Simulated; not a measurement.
# ErInIr2, r2SCAN: a self-consistent calculation at fixed positions

Program: an electronic-structure code (development build), plane waves with its own PAW datasets. The cell is a known structure type with other elements put in, then strained and with its atoms displaced. It was generated, and needn't be a real material.

## Input

Lengths are in Å, energies in eV and positions fractional. Keys for the starting density, mixing and convergence are left out.

```yaml
crystal:
  lattice:
    - [0.023136, 3.47106, 3.457531]
    - [3.403128, 0.044389, 3.436278]
    - [3.401528, 3.448208, 0.045989]
  atoms:
    - { symbol: Er, position: [0.468284, 0.467063, 0.509029] }
    - { symbol: In, position: [0.01752, 0.987714, 0.051692] }
    - { symbol: Ir, position: [0.324845, 0.241463, 0.182291] }
    - { symbol: Ir, position: [0.666087, 0.807108, 0.824662] }
kpoints:
  mp_grid: { grid: [5, 5, 5], shift: [0.5, 0.0, 0.5] }
magnetization:
  spin_polarized: false
scf:
  occupations: { method: cold, width: 0.0215 }
hamiltonian:
  pseudopotentials: { kind: paw }
  xc: r2scan
basis:
  ecutwfc: 500
```

## Result

- Free energy: -41605.9481 eV per cell, -10401.4870 eV per atom (its zero depends on the PAW datasets)
- Energy extrapolated to zero smearing: -41605.9482 eV per cell
- Valence electrons: 69
- k-points at the start of the run: 63
- Spin: not polarised

Electrons near each atom are the smooth valence density's integral over a sphere (radii in Å: Er 1.40, In 1.40, Ir 1.40). The spheres may overlap, only waves up to 11 Å⁻¹ are summed, and the values aren't ionic charges.

| Atom | Electrons |
|---|---|
| Er 1 | 20.24 |
| In 2 | 11.59 |
| Ir 3 | 15.96 |
| Ir 4 | 16.01 |

Long-wave Fourier components of the smooth valence density, as its integral over the cell times exp(-iG·r), in electrons:

| h k l | d, Å | Re | Im |
|---|---|---|---|
| 1 1 1 | 3.989 | -11.1 | -8.51 |
| 1 0 0 | 3.953 | -19.3 | -4.72 |
| 0 1 0 | 3.921 | -2.26 | -3.54 |
| 0 0 1 | 3.919 | 2.65 | -2.21 |
| 1 0 1 | 3.437 | 0.70 | -1.51 |
| 1 1 0 | 3.423 | 1.47 | 8.63 |
| 0 1 1 | 3.391 | 6.11 | 3.41 |
| 2 1 1 | 2.450 | 30.8 | 2.06 |
| 1 1 2 | 2.421 | 29.1 | -2.40 |
| 1 2 1 | 2.418 | 30.2 | 0.55 |
| 1 -1 0 | 2.406 | 29.7 | 0.89 |
| 0 1 -1 | 2.402 | 31.9 | 3.60 |
| 1 0 -1 | 2.400 | 26.6 | 4.85 |
| 2 1 2 | 2.085 | -4.63 | -8.79 |

This state isn't known to be the ground state.
